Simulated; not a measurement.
# Ga3Sc, PBE0: a self-consistent calculation at fixed positions

Program: an electronic-structure code (development build), plane waves with its own PAW datasets. The cell is a known structure type with other elements put in, at an estimated volume. It was generated, and needn't be a real material.

## Input

Lengths are in Å, energies in eV and positions fractional. Keys for the starting density, mixing and convergence are left out.

```yaml
crystal:
  lattice:
    - [4.1215, 0.0, 0.0]
    - [0.0, 4.1215, 0.0]
    - [0.0, 0.0, 4.1215]
  atoms:
    - { symbol: Ga, position: [0.0, 0.5, 0.5] }
    - { symbol: Ga, position: [0.5, 0.0, 0.5] }
    - { symbol: Ga, position: [0.5, 0.5, 0.0] }
    - { symbol: Sc, position: [0.0, 0.0, 0.0] }
kpoints:
  mp_grid: { grid: [3, 3, 3], shift: [0, 0, 0] }
magnetization:
  spin_polarized: false
scf:
  occupations: { method: fermi_dirac }
hamiltonian:
  pseudopotentials: { kind: paw }
  xc: pbe0
basis:
  ecutwfc: 420
```

## Result

The hybrid ran on the mesh above. Its free energy and density were then corrected to a 5×5×5 mesh, by adding the change that a PBE run showed between the two meshes.

- Free energy: -13488.6570 eV per cell, -3372.1643 eV per atom (its zero depends on the PAW datasets)
- Valence electrons: 50
- k-points at the start of the run: 4
- Spin: not polarised

Electrons near each atom are the smooth valence density's integral over a sphere (radii in Å: Ga 1.40, Sc 1.40). The spheres may overlap, only waves up to 11 Å⁻¹ are summed, and the values aren't ionic charges.

| Atom | Electrons |
|---|---|
| Ga 1 | 12.05 |
| Ga 2 | 12.05 |
| Ga 3 | 12.05 |
| Sc 4 | 9.65 |

Long-wave Fourier components of the smooth valence density, as its integral over the cell times exp(-iG·r), in electrons:

| h k l | d, Å | Re | Im |
|---|---|---|---|
| 0 0 1 | 4.122 | -2.57 | 0.00 |
| 0 1 0 | 4.122 | -2.57 | 0.00 |
| 1 0 0 | 4.122 | -2.57 | 0.00 |
| 0 1 1 | 2.914 | -2.85 | 0.00 |
| 0 1 -1 | 2.914 | -2.85 | 0.00 |
| 1 0 1 | 2.914 | -2.85 | 0.00 |
| 1 0 -1 | 2.914 | -2.85 | 0.00 |
| 1 1 0 | 2.914 | -2.85 | 0.00 |
| 1 -1 0 | 2.914 | -2.85 | 0.00 |
| 1 1 1 | 2.380 | 28.6 | 0.00 |
| 1 1 -1 | 2.380 | 28.6 | 0.00 |
| 1 -1 1 | 2.380 | 28.6 | 0.00 |
| 1 -1 -1 | 2.380 | 28.6 | 0.00 |
| 0 0 2 | 2.061 | 25.4 | 0.00 |

This state isn't known to be the ground state.
